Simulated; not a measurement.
# ZnGeIn2, r2SCAN: a self-consistent calculation at fixed positions

Program: an electronic-structure code (development build), plane waves with its own PAW datasets. The cell is a known structure type with other elements put in, then strained and with its atoms displaced. It was generated, and needn't be a real material.

## Input

Lengths are in Å, energies in eV and positions fractional. Keys for the starting density, mixing and convergence are left out.

```yaml
crystal:
  lattice:
    - [0.038975, 3.488858, 3.548737]
    - [3.564076, -0.028196, 3.615908]
    - [3.517654, 3.509607, 0.018226]
  atoms:
    - { symbol: Zn, position: [0.786699, 0.731636, 0.727836] }
    - { symbol: Ge, position: [0.509671, 0.468347, 0.459221] }
    - { symbol: In, position: [0.038278, 0.989932, 0.988347] }
    - { symbol: In, position: [0.239518, 0.226305, 0.264743] }
kpoints:
  mp_grid: { grid: [5, 4, 5], shift: [0.5, 0.5, 0.5] }
magnetization:
  spin_polarized: false
scf:
  occupations: { method: cold, width: 0.2329 }
  lower_state_search: "off"
hamiltonian:
  pseudopotentials: { kind: paw }
  xc: r2scan
basis:
  ecutwfc: 500
```

## Result

- Free energy: -18851.1691 eV per cell, -4712.7923 eV per atom (its zero depends on the PAW datasets)
- Energy extrapolated to zero smearing: -18851.1664 eV per cell
- Valence electrons: 52
- k-points at the start of the run: 50
- Spin: not polarised

Electrons near each atom are the smooth valence density's integral over a sphere (radii in Å: Zn 1.40, Ge 1.40, In 1.40). The spheres may overlap, only waves up to 11 Å⁻¹ are summed, and the values aren't ionic charges.

| Atom | Electrons |
|---|---|
| Zn 1 | 11.02 |
| Ge 2 | 12.66 |
| In 3 | 11.43 |
| In 4 | 11.44 |

Long-wave Fourier components of the smooth valence density, as its integral over the cell times exp(-iG·r), in electrons:

| h k l | d, Å | Re | Im |
|---|---|---|---|
| 0 1 0 | 4.137 | -1.29 | -1.31 |
| 1 1 1 | 4.093 | -1.89 | -5.64 |
| 0 0 1 | 4.066 | -3.67 | -1.89 |
| 1 0 0 | 4.034 | 0.76 | -1.46 |
| 1 1 0 | 3.572 | 1.38 | -0.85 |
| 0 1 1 | 3.521 | 0.51 | 2.99 |
| 1 0 1 | 3.513 | 1.07 | 1.68 |
| 1 2 1 | 2.538 | 27.3 | 7.36 |
| 0 1 -1 | 2.522 | 28.7 | 0.78 |
| 1 -1 0 | 2.489 | 27.6 | -7.14 |
| 2 1 1 | 2.488 | 27.4 | 0.33 |
| 1 1 2 | 2.485 | 26.7 | 6.39 |
| 1 0 -1 | 2.478 | 27.2 | -6.31 |
| 1 2 0 | 2.171 | -3.92 | -5.02 |

This state isn't known to be the ground state.
